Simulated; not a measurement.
# Tb3Ge4Cu4, a composed functional: a self-consistent calculation at fixed positions

Program: an electronic-structure code (development build), plane waves with its own PAW datasets. The cell is a slab in vacuum. It was generated, and needn't be a real material.

## Input

Lengths are in Å, energies in eV and positions fractional. Keys for the starting density, mixing and convergence are left out.

```yaml
crystal:
  lattice:
    - [4.216629, 0.0, 0.0]
    - [0.120572, 6.665753, 0.0]
    - [0.0, 0.0, 22.24483674]
  atoms:
    - { symbol: Tb, position: [0.027711, 0.054562, 0.38211114] }
    - { symbol: Tb, position: [0.567867, 0.522249, 0.51998574] }
    - { symbol: Tb, position: [0.553358, 0.048948, 0.61788886] }
    - { symbol: Ge, position: [0.07586, 0.571498, 0.43755286] }
    - { symbol: Ge, position: [0.525004, 0.066415, 0.48416436] }
    - { symbol: Cu, position: [0.075063, 0.860536, 0.50298745] }
    - { symbol: Cu, position: [0.566982, 0.783426, 0.40512346] }
    - { symbol: Cu, position: [0.045221, 0.243754, 0.51578101] }
    - { symbol: Cu, position: [0.527425, 0.366734, 0.4108149] }
    - { symbol: Ge, position: [0.034891, 0.374597, 0.61672916] }
    - { symbol: Ge, position: [0.045823, 0.747684, 0.60776016] }
kpoints:
  mp_grid: { grid: [4, 3, 1], shift: [0.0, 0.0, 0.0] }
magnetization:
  spin_polarized: false
scf:
  occupations: { method: fermi_dirac }
  lower_state_search: "off"
hamiltonian:
  pseudopotentials: { kind: paw }
  xc: { exchange: { rpw86: 0.52, slater: 0.48 }, correlation: lyp }
efield:
  axis: 3
  dipole_correction: true
basis:
  ecutwfc: 420
```

## Result

- Free energy: -72873.2568 eV per cell, -6624.8415 eV per atom (its zero depends on the PAW datasets)
- Energy extrapolated to zero smearing: -72871.9752 eV per cell
- Valence electrons: 189
- k-points at the start of the run: 7
- Spin: not polarised

Electrons near each atom are the smooth valence density's integral over a sphere (radii in Å: Tb 1.40, Ge 1.40, Cu 1.40). The spheres may overlap, only waves up to 11 Å⁻¹ are summed, and the values aren't ionic charges.

| Atom | Electrons |
|---|---|
| Tb 1 | 16.87 |
| Tb 2 | 17.04 |
| Tb 3 | 16.82 |
| Ge 4 | 13.11 |
| Ge 5 | 13.19 |
| Cu 6 | 18.78 |
| Cu 7 | 18.53 |
| Cu 8 | 18.78 |
| Cu 9 | 18.57 |
| Ge 10 | 12.99 |
| Ge 11 | 12.99 |

Long-wave Fourier components of the smooth valence density, as its integral over the cell times exp(-iG·r), in electrons:

| h k l | d, Å | Re | Im |
|---|---|---|---|
| 0 0 1 | 22.245 | -163 | -4.74 |
| 0 0 2 | 11.122 | 99.8 | 10.7 |
| 0 0 3 | 7.415 | -28.6 | -16.7 |
| 0 1 0 | 6.666 | 9.71 | -4.08 |
| 0 1 1 | 6.385 | -2.73 | 2.81 |
| 0 1 -1 | 6.385 | -9.32 | 3.43 |
| 0 1 2 | 5.718 | -7.65 | -1.93 |
| 0 1 -2 | 5.718 | 3.40 | -0.57 |
| 0 0 4 | 5.561 | -19.5 | 19.3 |
| 0 1 3 | 4.957 | 14.4 | 3.54 |
| 0 1 -3 | 4.957 | 1.92 | -2.37 |
| 0 0 5 | 4.449 | 29.6 | -14.9 |
| 0 1 4 | 4.270 | -12.2 | -7.50 |
| 0 1 -4 | 4.270 | -0.61 | 2.38 |

This state isn't known to be the ground state.
